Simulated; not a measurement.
# Pr2S2, LDA: a self-consistent calculation at fixed positions

Program: an electronic-structure code (development build), plane waves with its own PAW datasets. The cell is a known structure type with other elements put in, at an estimated volume, with no exact symmetry. It was generated, and needn't be a real material.

## Input

Lengths are in Å, energies in eV and positions fractional. Keys for the starting density, mixing and convergence are left out.

```yaml
crystal:
  lattice:
    - [0.016693, 2.968782, 2.959278]
    - [5.901158, 0.02664, 5.925302]
    - [2.964148, 2.985724, -0.000249]
  atoms:
    - { symbol: Pr, position: [0.507113, 0.245765, 0.485921], spin: 1.72, spin_axis: [-0.30013, 0.90931, -0.28823] }
    - { symbol: S, position: [0.984275, 0.024683, 0.949613] }
    - { symbol: Pr, position: [0.507113, 0.745765, 0.485921], spin: 1.72, spin_axis: [-0.24991, -0.34565, 0.90447] }
    - { symbol: S, position: [0.984275, 0.524683, 0.949613] }
kpoints:
  mp_grid: { grid: [5, 3, 5], shift: [0.5, 0.0, 0.0] }
magnetization:
  noncollinear: true
  spin_orbit: false
scf:
  occupations: { method: gaussian, width: 0.0375 }
hamiltonian:
  pseudopotentials: { kind: paw }
  xc: lda
basis:
  ecutwfc: 420
```

## Result

The moments were held by a constraint that the input above leaves out: spin_locking {"lock_directions": true}.

- Free energy: -15250.9400 eV per cell, -3812.7350 eV per atom (its zero depends on the PAW datasets)
- Energy extrapolated to zero smearing: -15250.9354 eV per cell
- Valence electrons: 38
- k-points at the start of the run: 38
- Spin: spinor wavefunctions
- Total spin moment of the cell: about (-1.4, 1.4, 1.5) μB

Electrons near each atom are the smooth valence density's integral over a sphere (radii in Å: Pr 1.40, S 1.32). The spheres may overlap, only waves up to 11 Å⁻¹ are summed, and the values aren't ionic charges. The spin moments are the program's own, under a smooth weight round each atom that overlaps its neighbours', so an atom can show some of a neighbour's spin and they needn't add up to the total.

| Atom | Electrons | Spin moment (x, y, z), μB |
|---|---|---|
| Pr 1 | 10.44 | -0.62, 1.87, -0.59 |
| S 2 | 5.36 | 0.00, 0.00, -0.01 |
| Pr 3 | 10.44 | -0.52, -0.71, 1.86 |
| S 4 | 5.36 | 0.00, -0.01, 0.00 |

Long-wave Fourier components of the smooth valence density, as its integral over the cell times exp(-iG·r), in electrons:

| h k l | d, Å | Re | Im |
|---|---|---|---|
| 0 0 1 | 3.430 | -7.15 | 0.87 |
| 1 2 1 | 3.430 | -6.84 | -0.61 |
| 0 2 0 | 3.409 | -7.16 | -2.73 |
| 1 0 0 | 3.404 | -6.84 | 1.25 |
| 1 0 1 | 2.970 | 15.9 | 2.59 |
| 1 2 0 | 2.961 | 16.2 | -0.99 |
| 0 2 1 | 2.949 | 16.1 | 1.59 |
| 1 2 2 | 2.104 | 7.45 | 1.88 |
| 0 2 -1 | 2.098 | 7.29 | -1.38 |
| 2 2 1 | 2.096 | 7.59 | 0.70 |
| 1 4 1 | 2.091 | 7.49 | 0.44 |
| 1 0 -1 | 2.088 | 7.47 | -1.17 |
| 1 -2 0 | 2.082 | 7.31 | 0.23 |
| 1 0 2 | 1.795 | -2.89 | 0.06 |

An open f shell has many self-consistent states, and a run often ends in a higher one.
